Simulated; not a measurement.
# Ba2BeOsO6, r2SCAN: a self-consistent calculation at fixed positions

Program: an electronic-structure code (development build), plane waves with its own PAW datasets. The cell is a slab in vacuum. It was generated, and needn't be a real material.

## Input

Lengths are in Å, energies in eV and positions fractional. Keys for the starting density, mixing and convergence are left out.

```yaml
crystal:
  lattice:
    - [5.694695, 0.0, 0.0]
    - [0.032588, -5.761357, 0.0]
    - [0.0, 0.0, 19.32827309]
  atoms:
    - { symbol: Ba, position: [0.888125, 0.619074, 0.45280416] }
    - { symbol: Ba, position: [0.372466, 0.116396, 0.45123655] }
    - { symbol: Be, position: [0.884345, 0.113061, 0.55875805] }
    - { symbol: Os, position: [0.371398, 0.622518, 0.55382545], spin: 2.0 }
    - { symbol: O, position: [0.873316, 0.113357, 0.43977028] }
    - { symbol: O, position: [0.130701, 0.866166, 0.55705584] }
    - { symbol: O, position: [0.384019, 0.606372, 0.45950068] }
    - { symbol: O, position: [0.612355, 0.392425, 0.55657471] }
    - { symbol: O, position: [0.629654, 0.848774, 0.55638582] }
    - { symbol: O, position: [0.161982, 0.37636, 0.56022972] }
kpoints:
  mp_grid: { grid: [3, 3, 1], shift: [0.0, 0.5, 0.0] }
magnetization:
  spin_polarized: true
scf:
  occupations: { method: fermi_dirac }
hamiltonian:
  pseudopotentials: { kind: paw }
  xc: r2scan
efield:
  axis: 3
  dipole_correction: true
basis:
  ecutwfc: 500
```

## Result

- Free energy: -26831.3195 eV per cell, -2683.1320 eV per atom (its zero depends on the PAW datasets)
- Energy extrapolated to zero smearing: -26831.2924 eV per cell
- Valence electrons: 74
- k-points at the start of the run: 5
- Spin: collinear
- Total spin moment of the cell: about 2.0 μB

Electrons near each atom are the smooth valence density's integral over a sphere (radii in Å: Ba 1.40, Be 1.31, Os 1.40, O 0.95). The spheres may overlap, only waves up to 11 Å⁻¹ are summed, and the values aren't ionic charges. The spin moments are the program's own, from other spheres that don't overlap.

| Atom | Electrons | Spin moment, μB |
|---|---|---|
| Ba 1 | 7.35 | 0.01 |
| Ba 2 | 7.34 | 0.01 |
| Be 3 | 1.15 | 0.00 |
| Os 4 | 15.61 | 0.72 |
| O 5 | 5.52 | 0.04 |
| O 6 | 5.65 | 0.12 |
| O 7 | 5.75 | 0.11 |
| O 8 | 5.65 | 0.15 |
| O 9 | 5.62 | 0.12 |
| O 10 | 5.68 | 0.12 |

Long-wave Fourier components of the smooth valence density, as its integral over the cell times exp(-iG·r), in electrons:

| h k l | d, Å | Re | Im |
|---|---|---|---|
| 0 0 1 | 19.328 | -68.8 | 5.02 |
| 0 0 2 | 9.664 | 54.7 | -9.19 |
| 0 0 3 | 6.443 | -34.7 | 11.8 |
| 0 1 0 | 5.761 | -9.79 | 9.44 |
| 1 0 0 | 5.695 | -9.17 | -9.84 |
| 0 1 1 | 5.521 | 5.60 | -13.0 |
| 0 1 -1 | 5.521 | 13.0 | -5.03 |
| 1 0 1 | 5.463 | 12.5 | 5.63 |
| 1 0 -1 | 5.463 | 4.95 | 13.0 |
| 0 1 2 | 4.949 | -1.25 | 14.9 |
| 0 1 -2 | 4.949 | -14.6 | 0.67 |
| 1 0 2 | 4.906 | -14.4 | -1.16 |
| 1 0 -2 | 4.906 | -0.75 | -14.3 |
| 0 0 4 | 4.832 | 13.2 | -12.4 |

This state isn't known to be the ground state.
